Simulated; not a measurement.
# Li4Sn4Dy4, PBE: a self-consistent calculation at fixed positions

Program: an electronic-structure code (development build), plane waves with its own PAW datasets. The cell is a known structure type with other elements put in, at an estimated volume. It was generated, and needn't be a real material.

## Input

Lengths are in Å, energies in eV and positions fractional. Keys for the starting density, mixing and convergence are left out.

```yaml
crystal:
  lattice:
    - [2.27026258, 3.93221326, 0.0]
    - [6.81078775, -3.93221326, 0.0]
    - [0.0, 0.0, 7.12056706]
  atoms:
    - { symbol: Li, position: [0.0, 0.6667, 0.30797] }
    - { symbol: Li, position: [0.5, 0.1667, 0.30797] }
    - { symbol: Li, position: [5.0e-05, 0.33335, 0.80797] }
    - { symbol: Li, position: [0.50005, 0.83335, 0.80797] }
    - { symbol: Sn, position: [0.0, 0.6667, 0.72] }
    - { symbol: Sn, position: [0.5, 0.1667, 0.72] }
    - { symbol: Sn, position: [5.0e-05, 0.33335, 0.22] }
    - { symbol: Sn, position: [0.50005, 0.83335, 0.22] }
    - { symbol: Dy, position: [0.0, 0.0, 0.0], spin: 5.0 }
    - { symbol: Dy, position: [0.5, 0.5, 0.0], spin: 5.0 }
    - { symbol: Dy, position: [0.0, 0.0, 0.5], spin: 5.0 }
    - { symbol: Dy, position: [0.5, 0.5, 0.5], spin: 5.0 }
kpoints:
  mp_grid: { grid: [4, 3, 3], shift: [0.0, 0.5, 0.5] }
magnetization:
  spin_polarized: true
scf:
  occupations: { method: fermi_dirac }
hamiltonian:
  pseudopotentials: { kind: paw }
  xc: pbe
basis:
  ecutwfc: 420
```

## Result

- Free energy: -67343.6511 eV per cell, -5611.9709 eV per atom (its zero depends on the PAW datasets)
- Energy extrapolated to zero smearing: -67343.2934 eV per cell
- Valence electrons: 148
- k-points at the start of the run: 19 (the crystal's symmetry wasn't imposed)
- Spin: collinear
- Total spin moment of the cell: about 19.4 μB

Electrons near each atom are the smooth valence density's integral over a sphere (radii in Å: Li 1.40, Sn 1.40, Dy 1.40). The spheres may overlap, only waves up to 11 Å⁻¹ are summed, and the values aren't ionic charges. The spin moments are the program's own, from other spheres that don't overlap.

| Atom | Electrons | Spin moment, μB |
|---|---|---|
| Li 1 | 3.01 | 0.00 |
| Li 2 | 3.01 | 0.01 |
| Li 3 | 3.01 | 0.00 |
| Li 4 | 3.01 | 0.01 |
| Sn 5 | 12.49 | -0.01 |
| Sn 6 | 12.50 | -0.01 |
| Sn 7 | 12.49 | -0.01 |
| Sn 8 | 12.50 | -0.01 |
| Dy 9 | 17.81 | 4.74 |
| Dy 10 | 17.81 | 4.74 |
| Dy 11 | 17.80 | 4.74 |
| Dy 12 | 17.80 | 4.74 |

Long-wave Fourier components of the smooth valence density, as its integral over the cell times exp(-iG·r), in electrons:

| h k l | d, Å | Re | Im |
|---|---|---|---|
| 1 -1 0 | 3.932 | 34.7 | 0.00 |
| 0 2 0 | 3.932 | 34.7 | 0.01 |
| 1 1 0 | 3.932 | 34.7 | 0.01 |
| 0 0 2 | 3.560 | 14.8 | -8.34 |
| 1 -1 1 | 3.442 | 24.6 | 8.52 |
| 1 -1 -1 | 3.442 | -24.6 | 8.52 |
| 0 2 1 | 3.442 | 24.6 | 8.51 |
| 0 2 -1 | 3.442 | -24.6 | 8.53 |
| 1 1 1 | 3.442 | -24.6 | -8.51 |
| 1 1 -1 | 3.442 | 24.6 | -8.53 |
| 1 -1 2 | 2.639 | 61.5 | 2.99 |
| 1 -1 -2 | 2.639 | 61.5 | -2.99 |
| 0 2 2 | 2.639 | 61.5 | 2.99 |
| 0 2 -2 | 2.639 | 61.5 | -3.00 |

This state isn't known to be the ground state. An open f shell has many self-consistent states, and a run often ends in a higher one.
